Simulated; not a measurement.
# ErIn2Os2, HSE06: a self-consistent calculation at fixed positions

Program: an electronic-structure code (development build), plane waves with its own PAW datasets. The cell is a known structure type with other elements put in, at an estimated volume. It was generated, and needn't be a real material.

## Input

Lengths are in Å, energies in eV and positions fractional. Keys for the starting density, mixing and convergence are left out.

```yaml
crystal:
  lattice:
    - [0.0, 4.378578, 0.0]
    - [4.378578, 0.0, 0.0]
    - [2.189289, 2.189289, -5.120574]
  atoms:
    - { symbol: Er, position: [0.0, 0.0, 0.0] }
    - { symbol: In, position: [0.3726, 0.3726, 0.2548] }
    - { symbol: In, position: [0.6274, 0.6274, 0.7452] }
    - { symbol: Os, position: [0.75, 0.25, 0.5] }
    - { symbol: Os, position: [0.25, 0.75, 0.5] }
kpoints:
  mp_grid: { grid: [3, 3, 2], shift: [0, 0, 0] }
magnetization:
  spin_polarized: false
scf:
  occupations: { method: methfessel_paxton, width: 0.0144 }
hamiltonian:
  pseudopotentials: { kind: paw }
  xc: hse06
basis:
  ecutwfc: 420
```

## Result

The hybrid ran on the mesh above. Its free energy and density were then corrected to a 5×5×4 mesh, by adding the change that a PBE run showed between the two meshes.

- Free energy: -46056.0416 eV per cell, -9211.2083 eV per atom (its zero depends on the PAW datasets)
- Valence electrons: 80
- k-points at the start of the run: 8
- Spin: not polarised

Electrons near each atom are the smooth valence density's integral over a sphere (radii in Å: Er 1.40, In 1.40, Os 1.40). The spheres may overlap, only waves up to 11 Å⁻¹ are summed, and the values aren't ionic charges.

| Atom | Electrons |
|---|---|
| Er 1 | 19.96 |
| In 2 | 12.16 |
| In 3 | 12.16 |
| Os 4 | 14.96 |
| Os 5 | 14.96 |

Long-wave Fourier components of the smooth valence density, as its integral over the cell times exp(-iG·r), in electrons:

| h k l | d, Å | Re | Im |
|---|---|---|---|
| 0 0 1 | 5.121 | -8.31 | 0.00 |
| 0 1 0 | 4.026 | 3.99 | 0.00 |
| 0 1 1 | 4.026 | 4.00 | 0.00 |
| 1 0 0 | 4.026 | 3.99 | 0.00 |
| 1 0 1 | 4.026 | 4.00 | 0.00 |
| 1 1 1 | 3.096 | 11.7 | 0.00 |
| 1 -1 0 | 3.096 | 11.7 | 0.00 |
| 0 1 2 | 2.692 | 23.6 | 0.00 |
| 0 1 -1 | 2.692 | 23.6 | 0.00 |
| 1 0 2 | 2.692 | 23.6 | 0.00 |
| 1 0 -1 | 2.692 | 23.6 | 0.00 |
| 1 1 0 | 2.650 | 28.7 | 0.00 |
| 1 1 2 | 2.650 | 28.7 | 0.00 |
| 1 -1 1 | 2.650 | 28.7 | 0.00 |

This state isn't known to be the ground state.
